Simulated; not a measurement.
# Sm2O2I2, HSE06: a self-consistent calculation at fixed positions

Program: an electronic-structure code (development build), plane waves with its own PAW datasets. The cell is a known structure type with other elements put in, at an estimated volume. It was generated, and needn't be a real material.

## Input

Lengths are in Å, energies in eV and positions fractional. Keys for the starting density, mixing and convergence are left out.

```yaml
crystal:
  lattice:
    - [4.122915, 0.0, 0.0]
    - [0.0, 4.122915, 0.0]
    - [0.0, 0.0, 9.244775]
  atoms:
    - { symbol: Sm, position: [0.0, 0.5, 0.131], spin: 5.0 }
    - { symbol: Sm, position: [0.5, 0.0, 0.869], spin: 5.0 }
    - { symbol: O, position: [0.0, 0.0, 0.0] }
    - { symbol: O, position: [0.5, 0.5, 0.0] }
    - { symbol: I, position: [0.0, 0.5, 0.672] }
    - { symbol: I, position: [0.5, 0.0, 0.328] }
kpoints:
  mp_grid: { grid: [5, 5, 2], shift: [0, 0, 0] }
magnetization:
  spin_polarized: true
scf:
  occupations: { method: gaussian, width: 0.051 }
hamiltonian:
  pseudopotentials: { kind: paw }
  xc: hse06
basis:
  ecutwfc: 420
```

## Result

- Free energy: -32673.3510 eV per cell, -5445.5585 eV per atom (its zero depends on the PAW datasets)
- Energy extrapolated to zero smearing: -32673.3510 eV per cell
- Valence electrons: 78
- k-points at the start of the run: 12
- Spin: collinear
- Total spin moment of the cell: about 10.0 μB

Electrons near each atom are the smooth valence density's integral over a sphere (radii in Å: Sm 1.40, O 0.95, I 1.40). The spheres may overlap, only waves up to 11 Å⁻¹ are summed, and the values aren't ionic charges. The spin moments are the program's own, from other spheres that don't overlap.

| Atom | Electrons | Spin moment, μB |
|---|---|---|
| Sm 1 | 13.48 | 4.93 |
| Sm 2 | 13.48 | 4.93 |
| O 3 | 5.70 | -0.05 |
| O 4 | 5.70 | -0.05 |
| I 5 | 15.15 | -0.02 |
| I 6 | 15.15 | -0.02 |

Long-wave Fourier components of the smooth valence density, as its integral over the cell times exp(-iG·r), in electrons:

| h k l | d, Å | Re | Im |
|---|---|---|---|
| 0 0 1 | 9.245 | 16.6 | 0.00 |
| 0 0 2 | 4.622 | -5.59 | 0.00 |
| 0 1 1 | 3.765 | 0.00 | -6.21 |
| 0 1 -1 | 3.765 | 0.00 | 6.21 |
| 1 0 1 | 3.765 | 0.00 | 6.21 |
| 1 0 -1 | 3.765 | 0.00 | -6.21 |
| 0 0 3 | 3.082 | 16.1 | 0.00 |
| 0 1 2 | 3.077 | 0.00 | 34.7 |
| 0 1 -2 | 3.077 | 0.00 | -34.7 |
| 1 0 2 | 3.077 | -0.01 | -34.7 |
| 1 0 -2 | 3.077 | 0.01 | 34.7 |
| 1 1 0 | 2.915 | -27.3 | 0.01 |
| 1 -1 0 | 2.915 | -27.3 | 0.01 |
| 1 1 1 | 2.780 | 6.75 | 0.01 |

This state isn't known to be the ground state. A hybrid can settle in a wrong state on a partly filled d or f shell, so these values are doubtful.
